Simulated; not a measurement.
# TaGa3, r2SCAN: a self-consistent calculation at fixed positions

Program: an electronic-structure code (development build), plane waves with its own PAW datasets. The cell matches entry 1561490 of the Crystallography Open Database, at 1.046 times its volume per atom.

## Input

Lengths are in Å, energies in eV and positions fractional. Keys for the starting density, mixing and convergence are left out.

```yaml
crystal:
  lattice:
    - [-1.9134888, 1.9134888, 4.43008572]
    - [1.9134888, -1.9134888, 4.43008572]
    - [1.9134888, 1.9134888, -4.43008572]
  atoms:
    - { symbol: Ta, position: [0.0, 0.0, 0.0] }
    - { symbol: Ga, position: [0.5, 0.5, 0.0] }
    - { symbol: Ga, position: [0.25, 0.75, 0.5] }
    - { symbol: Ga, position: [0.75, 0.25, 0.5] }
kpoints:
  mp_grid: { grid: [5, 5, 7], shift: [0.5, 0.5, 0.0] }
magnetization:
  spin_polarized: false
scf:
  occupations: { method: fermi_dirac }
  lower_state_search: "off"
hamiltonian:
  pseudopotentials: { kind: paw }
  xc: r2scan
basis:
  ecutwfc: 500
```

## Result

- Free energy: -21315.8985 eV per cell, -5328.9746 eV per atom (its zero depends on the PAW datasets)
- Energy extrapolated to zero smearing: -21315.8842 eV per cell
- Valence electrons: 52
- k-points at the start of the run: 54
- Spin: not polarised

Electrons near each atom are the smooth valence density's integral over a sphere (radii in Å: Ta 1.40, Ga 1.40). The spheres may overlap, only waves up to 11 Å⁻¹ are summed, and the values aren't ionic charges.

| Atom | Electrons |
|---|---|
| Ta 1 | 11.19 |
| Ga 2 | 12.27 |
| Ga 3 | 12.20 |
| Ga 4 | 12.20 |

Long-wave Fourier components of the smooth valence density, as its integral over the cell times exp(-iG·r), in electrons:

| h k l | d, Å | Re | Im |
|---|---|---|---|
| 1 1 -1 | 4.430 | -1.51 | 0.00 |
| 0 1 0 | 3.513 | -2.05 | 0.00 |
| 0 1 -1 | 3.513 | -2.05 | 0.00 |
| 1 0 0 | 3.513 | -2.05 | 0.00 |
| 1 0 -1 | 3.513 | -2.05 | 0.00 |
| 0 0 1 | 2.706 | -2.83 | 0.00 |
| 1 -1 0 | 2.706 | -2.84 | 0.00 |
| 1 2 -2 | 2.338 | -3.32 | 0.00 |
| 1 2 -1 | 2.338 | -3.32 | 0.00 |
| 2 1 -2 | 2.338 | -3.32 | 0.00 |
| 2 1 -1 | 2.338 | -3.32 | 0.00 |
| 0 2 -1 | 2.309 | 27.6 | 0.00 |
| 1 1 0 | 2.309 | 27.6 | 0.00 |
| 1 1 -2 | 2.309 | 27.6 | 0.00 |

This state isn't known to be the ground state.
